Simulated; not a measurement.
# Os2Au2, r2SCAN: a self-consistent calculation at fixed positions

Program: an electronic-structure code (development build), plane waves with its own PAW datasets. The cell is a known structure type with other elements put in, at an estimated volume. It was generated, and needn't be a real material.

## Input

Lengths are in Å, energies in eV and positions fractional. Keys for the starting density, mixing and convergence are left out.

```yaml
crystal:
  lattice:
    - [2.91285, 0.0, 0.0]
    - [-1.456425, 2.522615, 0.0]
    - [-1.456425, 0.840872, 8.772803]
  atoms:
    - { symbol: Os, position: [0.37457, 0.62543, 0.12371] }
    - { symbol: Os, position: [0.62543, 0.37457, 0.87629] }
    - { symbol: Au, position: [0.8782, 0.1218, 0.6346] }
    - { symbol: Au, position: [0.1218, 0.8782, 0.3654] }
kpoints:
  mp_grid: { grid: [7, 7, 2], shift: [0.5, 0.5, 0.5] }
magnetization:
  spin_polarized: false
scf:
  occupations: { method: fermi_dirac }
  lower_state_search: "off"
hamiltonian:
  pseudopotentials: { kind: paw }
  xc: r2scan
basis:
  ecutwfc: 500
```

## Result

- Free energy: -49120.2798 eV per cell, -12280.0699 eV per atom (its zero depends on the PAW datasets)
- Energy extrapolated to zero smearing: -49120.2311 eV per cell
- Valence electrons: 70
- k-points at the start of the run: 28
- Spin: not polarised

Electrons near each atom are the smooth valence density's integral over a sphere (radii in Å: Os 1.40, Au 1.40). The spheres may overlap, only waves up to 11 Å⁻¹ are summed, and the values aren't ionic charges.

| Atom | Electrons |
|---|---|
| Os 1 | 14.78 |
| Os 2 | 14.78 |
| Au 3 | 18.04 |
| Au 4 | 18.04 |

Long-wave Fourier components of the smooth valence density, as its integral over the cell times exp(-iG·r), in electrons:

| h k l | d, Å | Re | Im |
|---|---|---|---|
| 0 0 1 | 8.773 | -2.47 | 0.00 |
| 0 0 2 | 4.386 | -3.18 | 0.00 |
| 0 0 3 | 2.924 | 6.81 | 0.00 |
| 0 1 0 | 2.511 | 3.79 | 0.00 |
| 1 0 0 | 2.511 | 3.79 | 0.00 |
| 1 -1 -1 | 2.511 | 3.77 | 0.00 |
| 0 1 1 | 2.478 | 0.69 | 0.00 |
| 1 0 -1 | 2.478 | 0.69 | 0.00 |
| 1 -1 0 | 2.478 | 0.69 | 0.00 |
| 0 1 -1 | 2.355 | -31.2 | 0.00 |
| 1 0 1 | 2.355 | -31.2 | 0.00 |
| 1 -1 -2 | 2.355 | -31.3 | 0.00 |
| 0 1 2 | 2.275 | -4.56 | 0.00 |
| 1 0 -2 | 2.275 | -4.56 | 0.00 |

This state isn't known to be the ground state.
